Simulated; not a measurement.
# In3Rh3Sm3, a composed functional: a self-consistent calculation at fixed positions

Program: an electronic-structure code (development build), plane waves with its own PAW datasets. The cell matches entry 1534768 of the Crystallography Open Database, at 1.031 times its volume per atom.

## Input

Lengths are in Å, energies in eV and positions fractional. Keys for the starting density, mixing and convergence are left out.

```yaml
crystal:
  lattice:
    - [3.793326, 6.570229, 0.0]
    - [-3.793326, 6.570229, 0.0]
    - [0.0, 0.0, 4.016148]
  atoms:
    - { symbol: In, position: [0.74758, 0.25242, 0.0] }
    - { symbol: In, position: [0.25242, 0.0, 0.0] }
    - { symbol: In, position: [0.0, 0.74758, 0.0] }
    - { symbol: Rh, position: [0.0, 0.0, 0.5] }
    - { symbol: Rh, position: [0.3333, 0.3334, 0.0] }
    - { symbol: Rh, position: [0.6667, 0.6666, 0.0] }
    - { symbol: Sm, position: [0.40915, 0.59085, 0.5] }
    - { symbol: Sm, position: [0.59085, 0.0, 0.5] }
    - { symbol: Sm, position: [0.0, 0.40915, 0.5] }
kpoints:
  mp_grid: { grid: [3, 3, 5], shift: [0.0, 0.0, 0.0] }
magnetization:
  spin_polarized: false
scf:
  occupations: { method: fermi_dirac }
  lower_state_search: "off"
hamiltonian:
  pseudopotentials: { kind: paw }
  xc:
    exchange: { pbe: { weight: 1.0, kappa: 1.277, mu: 0.2414 } }
    correlation: { pbe: { weight: 1.0, beta: 0.0611 } }
basis:
  ecutwfc: 420
```

## Result

- Free energy: -60994.7727 eV per cell, -6777.1970 eV per atom (its zero depends on the PAW datasets)
- Energy extrapolated to zero smearing: -60993.6620 eV per cell
- Valence electrons: 138
- k-points at the start of the run: 12
- Spin: not polarised

Electrons near each atom are the smooth valence density's integral over a sphere (radii in Å: In 1.40, Rh 1.40, Sm 1.40). The spheres may overlap, only waves up to 11 Å⁻¹ are summed, and the values aren't ionic charges.

| Atom | Electrons |
|---|---|
| In 1 | 11.58 |
| In 2 | 11.59 |
| In 3 | 11.58 |
| Rh 4 | 16.31 |
| Rh 5 | 16.23 |
| Rh 6 | 16.23 |
| Sm 7 | 13.73 |
| Sm 8 | 13.73 |
| Sm 9 | 13.73 |

Long-wave Fourier components of the smooth valence density, as its integral over the cell times exp(-iG·r), in electrons:

| h k l | d, Å | Re | Im |
|---|---|---|---|
| 0 1 0 | 6.570 | 1.67 | 0.00 |
| 1 0 0 | 6.570 | 1.68 | 0.00 |
| 1 1 0 | 6.570 | 1.68 | 0.00 |
| 0 0 1 | 4.016 | 8.30 | 0.00 |
| 1 2 0 | 3.793 | 15.4 | 2.62 |
| 1 -1 0 | 3.793 | 15.4 | 2.62 |
| 2 1 0 | 3.793 | 15.4 | -2.62 |
| 0 1 1 | 3.427 | -9.06 | 0.00 |
| 0 1 -1 | 3.427 | -9.06 | 0.00 |
| 1 0 1 | 3.427 | -9.06 | 0.00 |
| 1 0 -1 | 3.427 | -9.06 | 0.00 |
| 1 1 1 | 3.427 | -9.06 | 0.00 |
| 1 1 -1 | 3.427 | -9.06 | 0.00 |
| 0 2 0 | 3.285 | 9.12 | 0.00 |

This state isn't known to be the ground state.
